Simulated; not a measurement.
# Yb2Pb6Mg2K2, r2SCAN: a self-consistent calculation at fixed positions

Program: an electronic-structure code (development build), plane waves with its own PAW datasets. The cell is a stack of two films. It was generated, and needn't be a real material.

## Input

Lengths are in Å, energies in eV and positions fractional. Keys for the starting density, mixing and convergence are left out.

```yaml
crystal:
  lattice:
    - [5.050534, -0.063422, 0.032612]
    - [0.06577, -5.109579, 0.05666]
    - [0.091146, -0.152704, 13.895984]
  atoms:
    - { symbol: Yb, position: [0.205942, 0.121257, 0.235402] }
    - { symbol: Yb, position: [0.211069, 0.133308, 0.547707] }
    - { symbol: Pb, position: [0.710789, 0.648376, 0.234814] }
    - { symbol: Pb, position: [0.733801, 0.631961, 0.547793] }
    - { symbol: Pb, position: [0.704709, 0.110313, 0.079007] }
    - { symbol: Pb, position: [0.714264, 0.09791, 0.38921] }
    - { symbol: Pb, position: [0.212654, 0.621363, 0.080729] }
    - { symbol: Pb, position: [0.201538, 0.630327, 0.393921] }
    - { symbol: Mg, position: [0.577024, 0.954215, 0.691201] }
    - { symbol: Mg, position: [0.593931, 0.433098, 0.688812] }
    - { symbol: K, position: [0.083808, 0.208855, 0.809865] }
    - { symbol: K, position: [0.584604, 0.682791, 0.922527] }
kpoints:
  mp_grid: { grid: [4, 4, 2], shift: [0.0, 0.0, 0.5] }
magnetization:
  spin_polarized: false
scf:
  occupations: { method: fermi_dirac }
  lower_state_search: standard
hamiltonian:
  pseudopotentials: { kind: paw }
  xc: r2scan
basis:
  ecutwfc: 500
```

## Result

- Free energy: -106073.1812 eV per cell, -8839.4318 eV per atom (its zero depends on the PAW datasets)
- Energy extrapolated to zero smearing: -106073.0367 eV per cell
- Valence electrons: 170
- k-points at the start of the run: 16
- Spin: not polarised

Electrons near each atom are the smooth valence density's integral over a sphere (radii in Å: Yb 1.40, Pb 1.40, Mg 1.40, K 1.40). The spheres may overlap, only waves up to 11 Å⁻¹ are summed, and the values aren't ionic charges.

| Atom | Electrons |
|---|---|
| Yb 1 | 22.01 |
| Yb 2 | 22.01 |
| Pb 3 | 12.05 |
| Pb 4 | 12.27 |
| Pb 5 | 12.05 |
| Pb 6 | 12.08 |
| Pb 7 | 12.07 |
| Pb 8 | 12.08 |
| Mg 9 | 9.16 |
| Mg 10 | 9.38 |
| K 11 | 7.88 |
| K 12 | 7.92 |

Long-wave Fourier components of the smooth valence density, as its integral over the cell times exp(-iG·r), in electrons:

| h k l | d, Å | Re | Im |
|---|---|---|---|
| 0 0 1 | 13.893 | -25.6 | -25.7 |
| 0 0 2 | 6.946 | -1.78 | -23.3 |
| 0 1 0 | 5.107 | 15.9 | -11.7 |
| 1 0 0 | 5.049 | -7.70 | -9.14 |
| 0 1 1 | 4.828 | -5.44 | 1.96 |
| 1 0 1 | 4.765 | -14.9 | -6.59 |
| 0 1 -1 | 4.760 | -9.64 | 15.7 |
| 1 0 -1 | 4.726 | 10.5 | 19.1 |
| 0 0 3 | 4.631 | -6.32 | 10.0 |
| 0 1 2 | 4.158 | -12.7 | 3.78 |
| 1 0 2 | 4.109 | 1.46 | 6.44 |
| 0 1 -2 | 4.073 | 1.45 | 13.5 |
| 1 0 -2 | 4.060 | 5.17 | -8.01 |
| 1 1 0 | 3.637 | -16.4 | -23.8 |

This state isn't known to be the ground state.
